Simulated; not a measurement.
# Lu2I2O2, r2SCAN: a self-consistent calculation at fixed positions

Program: an electronic-structure code (development build), plane waves with its own PAW datasets. The cell is disordered. It was generated, and needn't be a real material.

## Input

Lengths are in Å, energies in eV and positions fractional. Keys for the starting density, mixing and convergence are left out.

```yaml
crystal:
  lattice:
    - [4.284708, 0.174174, -1.101187]
    - [-0.120127, 6.078905, -0.94974]
    - [-0.015991, 0.414089, 5.307197]
  atoms:
    - { symbol: Lu, position: [0.496139, 0.575009, 0.258217] }
    - { symbol: Lu, position: [0.219299, 0.992142, 0.634628] }
    - { symbol: I, position: [0.980218, 0.228213, 0.10501] }
    - { symbol: I, position: [0.890482, 0.609688, 0.820969] }
    - { symbol: O, position: [0.85502, 0.874419, 0.160611] }
    - { symbol: O, position: [0.445424, 0.001577, 0.159761] }
kpoints:
  mp_grid: { grid: [4, 3, 4], shift: [0.0, 0.5, 0.0] }
magnetization:
  spin_polarized: false
scf:
  occupations: { method: fermi_dirac, width: 0.0268 }
  lower_state_search: "off"
hamiltonian:
  pseudopotentials: { kind: paw }
  xc: r2scan
basis:
  ecutwfc: 500
```

## Result

- Free energy: -45676.6106 eV per cell, -7612.7684 eV per atom (its zero depends on the PAW datasets)
- Energy extrapolated to zero smearing: -45676.6063 eV per cell
- Valence electrons: 96
- k-points at the start of the run: 26
- Spin: not polarised

Electrons near each atom are the smooth valence density's integral over a sphere (radii in Å: Lu 1.40, I 1.40, O 0.95). The spheres may overlap, only waves up to 11 Å⁻¹ are summed, and the values aren't ionic charges.

| Atom | Electrons |
|---|---|
| Lu 1 | 22.68 |
| Lu 2 | 22.59 |
| I 3 | 15.20 |
| I 4 | 15.20 |
| O 5 | 5.54 |
| O 6 | 5.47 |

Long-wave Fourier components of the smooth valence density, as its integral over the cell times exp(-iG·r), in electrons:

| h k l | d, Å | Re | Im |
|---|---|---|---|
| 0 1 0 | 6.130 | 2.64 | 10.0 |
| 0 0 1 | 5.146 | 7.57 | -10.7 |
| 1 0 0 | 4.286 | 4.72 | -8.17 |
| 0 1 -1 | 4.074 | -6.75 | -20.7 |
| 0 1 1 | 3.822 | -13.2 | 9.33 |
| 1 0 -1 | 3.779 | 1.34 | -6.23 |
| 1 1 0 | 3.582 | 7.56 | -34.3 |
| 1 -1 0 | 3.447 | 16.9 | -10.3 |
| 1 1 -1 | 3.344 | -10.5 | 25.8 |
| 1 -1 -1 | 3.103 | -38.9 | 29.7 |
| 0 2 0 | 3.065 | 23.8 | -20.6 |
| 1 0 1 | 2.957 | 17.7 | 37.4 |
| 0 2 -1 | 2.712 | -11.0 | -10.1 |
| 1 -1 1 | 2.673 | 29.4 | -1.25 |

This state isn't known to be the ground state.
